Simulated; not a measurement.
# In2Li2Cl4, PBE: a self-consistent calculation at fixed positions

Program: an electronic-structure code (development build), plane waves with its own PAW datasets. The cell is a known structure type with other elements put in, at an estimated volume. It was generated, and needn't be a real material.

## Input

Lengths are in Å, energies in eV and positions fractional. Keys for the starting density, mixing and convergence are left out.

```yaml
crystal:
  lattice:
    - [0.0, 5.347477, 0.0]
    - [5.347477, 0.0, 0.0]
    - [2.673738, 2.673738, -5.709024]
  atoms:
    - { symbol: In, position: [0.0, 0.0, 0.0] }
    - { symbol: In, position: [0.75, 0.25, 0.5] }
    - { symbol: Li, position: [0.5, 0.5, 0.0] }
    - { symbol: Li, position: [0.25, 0.75, 0.5] }
    - { symbol: Cl, position: [0.25, 0.25, 0.5] }
    - { symbol: Cl, position: [0.0, 0.5, 0.0] }
    - { symbol: Cl, position: [0.5, 0.0, 0.0] }
    - { symbol: Cl, position: [0.75, 0.75, 0.5] }
kpoints:
  mp_grid: { grid: [4, 4, 3], shift: [0.0, 0.0, 0.0] }
magnetization:
  spin_polarized: false
scf:
  occupations: { method: cold, width: 0.0872 }
  lower_state_search: "off"
hamiltonian:
  pseudopotentials: { kind: paw }
  xc: pbe
basis:
  ecutwfc: 420
```

## Result

- Free energy: -15930.0553 eV per cell, -1991.2569 eV per atom (its zero depends on the PAW datasets)
- Energy extrapolated to zero smearing: -15930.0556 eV per cell
- Valence electrons: 60
- k-points at the start of the run: 17
- Spin: not polarised

Electrons near each atom are the smooth valence density's integral over a sphere (radii in Å: In 1.40, Li 1.40, Cl 1.28). The spheres may overlap, only waves up to 11 Å⁻¹ are summed, and the values aren't ionic charges.

| Atom | Electrons |
|---|---|
| In 1 | 11.53 |
| In 2 | 11.53 |
| Li 3 | 2.42 |
| Li 4 | 2.42 |
| Cl 5 | 6.28 |
| Cl 6 | 6.28 |
| Cl 7 | 6.28 |
| Cl 8 | 6.28 |

Long-wave Fourier components of the smooth valence density, as its integral over the cell times exp(-iG·r), in electrons:

| h k l | d, Å | Re | Im |
|---|---|---|---|
| 0 1 0 | 4.843 | 8.02 | -8.02 |
| 0 1 1 | 4.843 | 8.02 | 8.02 |
| 1 0 0 | 4.843 | 8.02 | 8.02 |
| 1 0 1 | 4.843 | 8.02 | -8.02 |
| 1 1 0 | 3.152 | 4.40 | 0.00 |
| 1 1 2 | 3.152 | 4.40 | 0.00 |
| 1 -1 1 | 3.152 | 4.41 | 0.00 |
| 1 -1 -1 | 3.152 | 4.41 | 0.00 |
| 0 1 2 | 3.101 | 6.03 | -6.03 |
| 0 1 -1 | 3.101 | 6.03 | 6.03 |
| 1 0 2 | 3.101 | 6.03 | 6.03 |
| 1 0 -1 | 3.101 | 6.03 | -6.03 |
| 0 0 2 | 2.854 | 31.2 | 0.00 |
| 0 2 1 | 2.674 | 28.8 | 0.00 |

This state isn't known to be the ground state.
